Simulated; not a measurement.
# AuGd2Si4Al6, PBE: a self-consistent calculation at fixed positions

Program: an electronic-structure code (development build), plane waves with its own PAW datasets. The cell is a slab in vacuum. It was generated, and needn't be a real material.

## Input

Lengths are in Å, energies in eV and positions fractional. Keys for the starting density, mixing and convergence are left out.

```yaml
crystal:
  lattice:
    - [4.239202, 0.0, 0.0]
    - [-2.079639, -17.213351, 0.0]
    - [0.0, 0.0, 12.153116]
  atoms:
    - { symbol: Au, position: [0.762335, 0.007155, 0.146173] }
    - { symbol: Gd, position: [0.400502, 0.301701, 0.017943] }
    - { symbol: Gd, position: [0.109317, 0.714779, 0.278561] }
    - { symbol: Si, position: [0.98167, 0.41412, 0.109777] }
    - { symbol: Si, position: [0.557388, 0.596992, 0.194727] }
    - { symbol: Si, position: [0.34996, 0.205231, 0.234399] }
    - { symbol: Si, position: [0.157597, 0.802021, 0.061423] }
    - { symbol: Al, position: [0.486753, 0.454737, 0.203846] }
    - { symbol: Al, position: [0.049705, 0.559405, 0.088442] }
    - { symbol: Al, position: [0.30035, 0.057765, 0.242184] }
    - { symbol: Al, position: [0.243747, 0.950309, 0.060623] }
    - { symbol: Al, position: [0.826935, 0.156592, 0.138222] }
    - { symbol: Al, position: [0.656944, 0.851739, 0.157438] }
kpoints:
  mp_grid: { grid: [4, 1, 1], shift: [0.5, 0.5, 0.0] }
magnetization:
  spin_polarized: false
scf:
  occupations: { method: fermi_dirac }
  lower_state_search: "off"
hamiltonian:
  pseudopotentials: { kind: paw }
  xc: pbe
basis:
  ecutwfc: 420
```

## Result

- Free energy: -37562.5944 eV per cell, -2889.4303 eV per atom (its zero depends on the PAW datasets)
- Energy extrapolated to zero smearing: -37561.5673 eV per cell
- Valence electrons: 89
- k-points at the start of the run: 2
- Spin: not polarised

Electrons near each atom are the smooth valence density's integral over a sphere (radii in Å: Au 1.40, Gd 1.40, Si 1.40, Al 1.40). The spheres may overlap, only waves up to 11 Å⁻¹ are summed, and the values aren't ionic charges.

| Atom | Electrons |
|---|---|
| Au 1 | 18.06 |
| Gd 2 | 15.78 |
| Gd 3 | 15.78 |
| Si 4 | 3.28 |
| Si 5 | 3.25 |
| Si 6 | 3.10 |
| Si 7 | 3.11 |
| Al 8 | 2.01 |
| Al 9 | 1.93 |
| Al 10 | 2.02 |
| Al 11 | 2.04 |
| Al 12 | 2.00 |
| Al 13 | 1.98 |

Long-wave Fourier components of the smooth valence density, as its integral over the cell times exp(-iG·r), in electrons:

| h k l | d, Å | Re | Im |
|---|---|---|---|
| 0 1 0 | 17.213 | 8.35 | -0.16 |
| 0 0 1 | 12.153 | 42.3 | -56.8 |
| 0 1 1 | 9.928 | 16.9 | -24.7 |
| 0 1 -1 | 9.928 | -5.92 | -7.08 |
| 0 2 0 | 8.607 | -7.02 | 0.91 |
| 0 2 1 | 7.024 | -7.21 | 12.5 |
| 0 2 -1 | 7.024 | 11.2 | 12.7 |
| 0 0 2 | 6.077 | -8.95 | -30.5 |
| 0 3 0 | 5.738 | 30.5 | -4.96 |
| 0 1 2 | 5.730 | -12.7 | -36.8 |
| 0 1 -2 | 5.730 | 2.63 | -9.41 |
| 0 3 1 | 5.189 | 5.08 | -9.51 |
| 0 3 -1 | 5.189 | 27.1 | 26.1 |
| 0 2 2 | 4.964 | 0.88 | 0.96 |

This state isn't known to be the ground state.
